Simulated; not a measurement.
# ThNi2, r2SCAN: a self-consistent calculation at fixed positions

Program: an electronic-structure code (development build), plane waves with its own PAW datasets. The cell is a known structure type with other elements put in, then strained and with its atoms displaced. It was generated, and needn't be a real material.

## Input

Lengths are in Å, energies in eV and positions fractional. Keys for the starting density, mixing and convergence are left out.

```yaml
crystal:
  lattice:
    - [2.023699, 3.506701, 0.037588]
    - [-2.264789, 3.645895, 0.069293]
    - [-0.025092, 0.048837, 3.357479]
  atoms:
    - { symbol: Th, position: [0.968905, 0.046006, 0.040015] }
    - { symbol: Ni, position: [0.349055, 0.342963, 0.494318] }
    - { symbol: Ni, position: [0.685083, 0.621854, 0.506819] }
kpoints:
  mp_grid: { grid: [5, 5, 5], shift: [0.0, 0.5, 0.0] }
magnetization:
  spin_polarized: false
scf:
  occupations: { method: fermi_dirac, width: 0.0123 }
  lower_state_search: "off"
hamiltonian:
  pseudopotentials: { kind: paw }
  xc: r2scan
basis:
  ecutwfc: 500
```

## Result

- Free energy: -24935.6557 eV per cell, -8311.8852 eV per atom (its zero depends on the PAW datasets)
- Energy extrapolated to zero smearing: -24935.6550 eV per cell
- Valence electrons: 48
- k-points at the start of the run: 63
- Spin: not polarised

Electrons near each atom are the smooth valence density's integral over a sphere (radii in Å: Th 1.40, Ni 1.38). The spheres may overlap, only waves up to 11 Å⁻¹ are summed, and the values aren't ionic charges.

| Atom | Electrons |
|---|---|
| Th 1 | 8.70 |
| Ni 2 | 18.03 |
| Ni 3 | 18.00 |

Long-wave Fourier components of the smooth valence density, as the integral over the cell of the density times exp(-iG·r), in electrons:

| h k l | d, Å | Re | Im |
|---|---|---|---|
| 0 1 0 | 3.783 | -13.7 | -3.78 |
| 1 1 0 | 3.569 | -5.19 | -0.53 |
| 1 0 0 | 3.569 | -9.32 | 2.60 |
| 0 0 1 | 3.356 | -24.2 | -1.10 |
| 0 1 1 | 2.545 | 17.3 | 0.35 |
| 1 1 1 | 2.481 | 11.8 | -0.80 |
| 0 1 -1 | 2.477 | 18.7 | 1.79 |
| 1 0 1 | 2.449 | 13.4 | -1.37 |
| 1 0 -1 | 2.441 | 14.8 | -0.37 |
| 1 1 -1 | 2.411 | 9.75 | 0.40 |
| 1 2 0 | 2.140 | 22.0 | 1.88 |
| 1 -1 0 | 2.140 | 22.4 | -4.09 |
| 2 1 0 | 2.024 | 21.8 | -2.08 |
| 0 2 0 | 1.891 | -2.95 | -1.20 |

This state isn't known to be the ground state. Spin polarisation was switched off, and a magnetic state may lie much lower.
